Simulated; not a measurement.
# ZrRh3B2, PBE: a self-consistent calculation at fixed positions

Program: an electronic-structure code (development build), plane waves with its own PAW datasets. The cell is a known structure type with other elements put in, then strained and with its atoms displaced. It was generated, and needn't be a real material.

## Input

Lengths are in Å, energies in eV and positions fractional. Keys for the starting density, mixing and convergence are left out.

```yaml
crystal:
  lattice:
    - [2.61574, 4.397752, 0.013994]
    - [2.618986, -4.399633, -0.042528]
    - [0.034978, -0.01893, -3.06573]
  atoms:
    - { symbol: Zr, position: [0.005267, 0.023697, 0.98719] }
    - { symbol: Rh, position: [0.504381, 0.488321, 0.496087] }
    - { symbol: Rh, position: [0.501916, 0.005329, 0.496277] }
    - { symbol: Rh, position: [0.005352, 0.493129, 0.48238] }
    - { symbol: B, position: [0.297458, 0.642328, 0.011534] }
    - { symbol: B, position: [0.662333, 0.352521, 0.006666] }
kpoints:
  mp_grid: { grid: [4, 4, 6], shift: [0.5, 0.5, 0.0] }
magnetization:
  spin_polarized: false
scf:
  occupations: { method: fermi_dirac }
  lower_state_search: "off"
hamiltonian:
  pseudopotentials: { kind: paw }
  xc: pbe
basis:
  ecutwfc: 420
```

## Result

- Free energy: -23707.1970 eV per cell, -3951.1995 eV per atom (its zero depends on the PAW datasets)
- Energy extrapolated to zero smearing: -23707.1594 eV per cell
- Valence electrons: 69
- k-points at the start of the run: 48
- Spin: not polarised

Electrons near each atom are the smooth valence density's integral over a sphere (radii in Å: Zr 1.40, Rh 1.40, B 1.15). The spheres may overlap, only waves up to 11 Å⁻¹ are summed, and the values aren't ionic charges.

| Atom | Electrons |
|---|---|
| Zr 1 | 10.04 |
| Rh 2 | 17.11 |
| Rh 3 | 16.85 |
| Rh 4 | 17.12 |
| B 5 | 3.32 |
| B 6 | 3.42 |

Long-wave Fourier components of the smooth valence density, as its integral over the cell times exp(-iG·r), in electrons:

| h k l | d, Å | Re | Im |
|---|---|---|---|
| 0 1 0 | 4.499 | -7.82 | -3.38 |
| 1 0 0 | 4.497 | -6.95 | -0.43 |
| 1 -1 0 | 4.398 | -7.20 | 0.13 |
| 0 0 1 | 3.065 | -23.8 | -1.44 |
| 1 1 0 | 2.617 | -2.58 | 0.19 |
| 1 -2 0 | 2.559 | -2.57 | 1.49 |
| 0 1 1 | 2.558 | 12.5 | 2.15 |
| 2 -1 0 | 2.558 | -2.41 | 3.25 |
| 1 0 1 | 2.542 | 12.9 | -0.46 |
| 1 -1 -1 | 2.530 | 12.7 | -0.59 |
| 1 0 -1 | 2.523 | 12.9 | -0.15 |
| 0 1 -1 | 2.509 | 12.2 | -0.82 |
| 1 -1 1 | 2.500 | 12.5 | 2.26 |
| 0 2 0 | 2.250 | 26.9 | 0.14 |

This state isn't known to be the ground state.
